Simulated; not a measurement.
# Ga2Co2, LDA with spin-orbit coupling: a self-consistent calculation at fixed positions

Program: an electronic-structure code (development build), plane waves with its own PAW datasets. The cell is a known structure type with other elements put in, at an estimated volume, with no exact symmetry. It was generated, and needn't be a real material.

## Input

Lengths are in Å, energies in eV and positions fractional. Keys for the starting density, mixing and convergence are left out.

```yaml
crystal:
  lattice:
    - [2.920238, -0.005299, 0.001216]
    - [-0.005299, 2.918959, 0.012023]
    - [0.002432, 0.024046, 5.86482]
  atoms:
    - { symbol: Ga, position: [0.515111, 0.497353, 0.2593585] }
    - { symbol: Co, position: [0.020933, 0.009104, 0.00043], spin: 1.88, spin_axis: [0.0, 0.0, 1.0] }
    - { symbol: Ga, position: [0.515111, 0.497353, 0.7593585] }
    - { symbol: Co, position: [0.020933, 0.009104, 0.50043], spin: 1.88, spin_axis: [0.86603, 0.0, -0.5] }
kpoints:
  mp_grid: { grid: [6, 6, 3], shift: [0.0, 0.0, 0.0] }
magnetization:
  noncollinear: true
  spin_orbit: true
scf:
  occupations: { method: fermi_dirac }
hamiltonian:
  pseudopotentials: { kind: paw_fr }
  xc: lda
basis:
  ecutwfc: 420
```

## Result

The moments were held by a constraint that the input above leaves out: spin_locking {"lock_directions": true}.

- Free energy: -17541.2891 eV per cell, -4385.3223 eV per atom (its zero depends on the PAW datasets)
- Energy extrapolated to zero smearing: -17541.2467 eV per cell
- Valence electrons: 60
- k-points at the start of the run: 108
- Spin: spinor wavefunctions, with every site's spin moment under 0.01 μB

Electrons near each atom are the smooth valence density's integral over a sphere (radii in Å: Ga 1.40, Co 1.39). The spheres may overlap, only waves up to 11 Å⁻¹ are summed, and the values aren't ionic charges.

| Atom | Electrons |
|---|---|
| Ga 1 | 12.54 |
| Co 2 | 17.02 |
| Ga 3 | 12.54 |
| Co 4 | 17.02 |

Long-wave Fourier components of the smooth valence density, as its integral over the cell times exp(-iG·r), in electrons:

| h k l | d, Å | Re | Im |
|---|---|---|---|
| 0 0 2 | 2.932 | 7.17 | 2.00 |
| 1 0 0 | 2.920 | 6.89 | -1.58 |
| 0 1 0 | 2.919 | 6.99 | -1.74 |
| 0 1 2 | 2.077 | 33.9 | -2.67 |
| 1 0 2 | 2.070 | 33.4 | -5.68 |
| 1 0 -2 | 2.068 | 33.7 | -2.15 |
| 1 -1 0 | 2.068 | 33.7 | -3.04 |
| 1 1 0 | 2.061 | 33.3 | -4.78 |
| 0 1 -2 | 2.060 | 33.6 | 0.88 |
| 1 -1 -2 | 1.694 | 4.25 | -1.20 |
| 1 1 2 | 1.691 | 4.19 | -0.80 |
| 1 -1 2 | 1.686 | 4.51 | 1.43 |
| 1 1 -2 | 1.681 | 3.97 | -3.43 |
| 0 0 4 | 1.466 | 23.9 | -2.59 |
